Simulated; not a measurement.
# Ti2O4, PBE +U with spin-orbit coupling: a self-consistent calculation at fixed positions

Program: an electronic-structure code (development build), plane waves with its own PAW datasets. The cell is strained, with displaced atoms. It was generated, and needn't be a real material.

## Input

Lengths are in Å, energies in eV and positions fractional. Keys for the starting density, mixing and convergence are left out.

```yaml
crystal:
  lattice:
    - [-1.85936628, 1.85778608, 4.69811102]
    - [1.90501991, -1.7409857, 4.66983188]
    - [1.89017271, 1.77179213, -4.65168564]
  atoms:
    - { symbol: Ti, position: [0.0175225, 0.97589929, 0.99850684], spin: 1, spin_axis: [0.355, 0.33276, -0.87364] }
    - { symbol: Ti, position: [0.7618183, 0.27544034, 0.52023638], spin: 1, spin_axis: [0.355, 0.33276, -0.87364] }
    - { symbol: O, position: [0.15538929, 0.18097777, 0.9640748] }
    - { symbol: O, position: [0.90413963, 0.44926573, 0.51983589] }
    - { symbol: O, position: [0.62006043, 0.08581263, 0.55181536] }
    - { symbol: O, position: [0.81625908, 0.86525177, 0.03035968] }
kpoints:
  mp_grid: { grid: [5, 5, 7], shift: [0.0, 0.5, 0.5] }
magnetization:
  noncollinear: true
  spin_orbit: true
scf:
  occupations: { method: gaussian, width: 0.1183 }
hamiltonian:
  pseudopotentials: { kind: paw_fr }
  xc: pbe
  hubbard:
    projectors: all-electron-ortho-atomic
    sites: [{ species: Ti, l: d, u_eff: 2.14 }]
basis:
  ecutwfc: 420
```

## Result

- Free energy: -7265.3687 eV per cell, -1210.8948 eV per atom (its zero depends on the PAW datasets)
- Energy extrapolated to zero smearing: -7265.3687 eV per cell
- Valence electrons: 48
- k-points at the start of the run: 175
- Spin: spinor wavefunctions, with every site's spin moment under 0.01 μB

Electrons near each atom are the smooth valence density's integral over a sphere (radii in Å: Ti 1.40, O 0.95). The spheres may overlap, only waves up to 11 Å⁻¹ are summed, and the values aren't ionic charges.

| Atom | Electrons |
|---|---|
| Ti 1 | 13.24 |
| Ti 2 | 14.39 |
| O 3 | 5.95 |
| O 4 | 6.23 |
| O 5 | 5.97 |
| O 6 | 6.01 |

Eigenvalues of the Hubbard occupation matrices (spin and orbital together):

- Ti 1 3d: 0.13 0.13 0.19 0.19 0.23 0.23 0.26 0.26 0.35 0.35
- Ti 2 3d: 0.13 0.13 0.20 0.20 0.24 0.24 0.26 0.26 0.38 0.38

Long-wave Fourier components of the smooth valence density, as its integral over the cell times exp(-iG·r), in electrons:

| h k l | d, Å | Re | Im |
|---|---|---|---|
| 1 1 -1 | 4.683 | -1.15 | 2.00 |
| 0 1 0 | 3.528 | 11.6 | -11.6 |
| 1 0 -1 | 3.506 | 12.1 | -14.1 |
| 1 0 0 | 3.412 | 13.5 | 13.5 |
| 0 1 -1 | 3.355 | 11.0 | 11.4 |
| 0 0 1 | 2.644 | 0.10 | 2.89 |
| 1 -1 0 | 2.601 | -0.21 | -0.63 |
| 1 2 -1 | 2.422 | -0.61 | 0.90 |
| 2 1 -2 | 2.400 | 0.61 | -2.10 |
| 2 1 -1 | 2.396 | -2.49 | 1.30 |
| 2 2 -2 | 2.341 | 6.78 | -0.89 |
| 1 2 -2 | 2.338 | -3.17 | 4.16 |
| 1 1 0 | 2.327 | 4.60 | -0.27 |
| 2 0 -1 | 2.285 | 3.96 | -2.41 |

This state isn't known to be the ground state.
